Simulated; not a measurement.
# W4, a composed functional: a self-consistent calculation at fixed positions

Program: an electronic-structure code (development build), plane waves with its own PAW datasets. The cell is a known structure type with other elements put in, then strained and with its atoms displaced. It was generated, and needn't be a real material.

## Input

Lengths are in Å, energies in eV and positions fractional. Keys for the starting density, mixing and convergence are left out.

```yaml
crystal:
  lattice:
    - [1.450316, 2.601111, -0.006478]
    - [-1.463568, 2.608762, 0.006103]
    - [-0.040743, -0.000701, 9.451219]
  atoms:
    - { symbol: W, position: [0.095429, 0.98028, 0.995711], spin: 1.0 }
    - { symbol: W, position: [0.053627, 0.928774, 0.502965], spin: 1.0 }
    - { symbol: W, position: [0.300307, 0.389162, 0.747256], spin: 1.0 }
    - { symbol: W, position: [0.685216, 0.687129, 0.257643], spin: 1.0 }
kpoints:
  mp_grid: { grid: [4, 4, 1], shift: [0, 0, 0] }
magnetization:
  spin_polarized: true
scf:
  occupations: { method: fermi_dirac }
hamiltonian:
  pseudopotentials: { kind: paw }
  xc:
    exchange: pbe
    correlation: pbe
    exx: { coeff: 0.46, omega: 0.319 }
basis:
  ecutwfc: 420
```

## Result

The hybrid ran on the mesh above. Its free energy and density were then corrected to a 7×7×2 mesh, by adding the change that a PBE run showed between the two meshes.

- Free energy: -41542.6976 eV per cell, -10385.6744 eV per atom (its zero depends on the PAW datasets)
- Valence electrons: 56
- k-points at the start of the run: 10
- Spin: collinear
- Total spin moment of the cell: about -0.1 μB

Electrons near each atom are the smooth valence density's integral over a sphere (radii in Å: W 1.40). The spheres may overlap, only waves up to 11 Å⁻¹ are summed, and the values aren't ionic charges. The spin moments are the program's own, from other spheres that don't overlap.

| Atom | Electrons | Spin moment, μB |
|---|---|---|
| W 1 | 12.26 | -0.01 |
| W 2 | 12.38 | -0.01 |
| W 3 | 12.37 | 0.00 |
| W 4 | 12.28 | -0.03 |

Long-wave Fourier components of the smooth valence density, as its integral over the cell times exp(-iG·r), in electrons:

| h k l | d, Å | Re | Im |
|---|---|---|---|
| 0 0 1 | 9.451 | -0.86 | 0.61 |
| 0 0 2 | 4.726 | 0.02 | 0.82 |
| 0 0 3 | 3.150 | 1.50 | 0.98 |
| 1 1 0 | 2.605 | 4.95 | -0.80 |
| 0 1 0 | 2.549 | 4.31 | 4.95 |
| 1 0 0 | 2.538 | 6.17 | -5.46 |
| 1 1 -1 | 2.511 | 8.96 | -5.25 |
| 1 1 1 | 2.511 | -9.75 | -1.07 |
| 0 1 1 | 2.465 | 9.23 | -3.84 |
| 0 1 -1 | 2.456 | -7.88 | -0.03 |
| 1 0 -1 | 2.455 | -11.0 | -2.14 |
| 1 0 1 | 2.446 | 9.80 | -0.72 |
| 0 0 4 | 2.363 | 20.3 | -0.44 |
| 1 1 -2 | 2.281 | 13.7 | -2.49 |

This state isn't known to be the ground state.
